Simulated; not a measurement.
# ReSi2, a composed functional: a self-consistent calculation at fixed positions

Program: an electronic-structure code (development build), plane waves with its own PAW datasets. The cell is a known structure type with other elements put in, at an estimated volume. It was generated, and needn't be a real material.

## Input

Lengths are in Å, energies in eV and positions fractional. Keys for the starting density, mixing and convergence are left out.

```yaml
crystal:
  lattice:
    - [0.0, 3.20970291, 0.0]
    - [3.20970291, 0.0, 0.0]
    - [1.60485146, 1.60485146, -3.94241802]
  atoms:
    - { symbol: Re, position: [0.0, 0.0, 0.0] }
    - { symbol: Si, position: [0.333, 0.333, 0.334] }
    - { symbol: Si, position: [0.667, 0.667, 0.666] }
kpoints:
  mp_grid: { grid: [6, 6, 5], shift: [0.0, 0.0, 0.5] }
magnetization:
  spin_polarized: false
scf:
  occupations: { method: methfessel_paxton, width: 0.1537 }
  lower_state_search: "off"
hamiltonian:
  pseudopotentials: { kind: paw }
  xc:
    exchange: { pbe: { weight: 1.0, kappa: 1.046, mu: 0.1895 } }
    correlation: pbe
basis:
  ecutwfc: 420
```

## Result

- Free energy: -12092.6915 eV per cell, -4030.8972 eV per atom (its zero depends on the PAW datasets)
- Energy extrapolated to zero smearing: -12092.6911 eV per cell
- Valence electrons: 23
- k-points at the start of the run: 55
- Spin: not polarised

Electrons near each atom are the smooth valence density's integral over a sphere (radii in Å: Re 1.40, Si 1.40). The spheres may overlap, only waves up to 11 Å⁻¹ are summed, and the values aren't ionic charges.

| Atom | Electrons |
|---|---|
| Re 1 | 13.89 |
| Si 2 | 3.80 |
| Si 3 | 3.80 |

Long-wave Fourier components of the smooth valence density, as its integral over the cell times exp(-iG·r), in electrons:

| h k l | d, Å | Re | Im |
|---|---|---|---|
| 0 0 1 | 3.942 | 8.52 | 0.00 |
| 0 1 0 | 2.973 | 7.15 | 0.00 |
| 0 1 1 | 2.973 | 7.15 | 0.00 |
| 1 0 0 | 2.973 | 7.15 | 0.00 |
| 1 0 1 | 2.973 | 7.15 | 0.00 |
| 1 1 1 | 2.270 | 6.19 | 0.00 |
| 1 -1 0 | 2.270 | 6.20 | 0.00 |
| 0 1 2 | 2.034 | 4.69 | 0.00 |
| 0 1 -1 | 2.034 | 4.69 | 0.00 |
| 1 0 2 | 2.034 | 4.69 | 0.00 |
| 1 0 -1 | 2.034 | 4.69 | 0.00 |
| 0 0 2 | 1.971 | 4.26 | 0.00 |
| 1 1 0 | 1.967 | 4.35 | 0.00 |
| 1 1 2 | 1.967 | 4.33 | 0.00 |

This state isn't known to be the ground state.
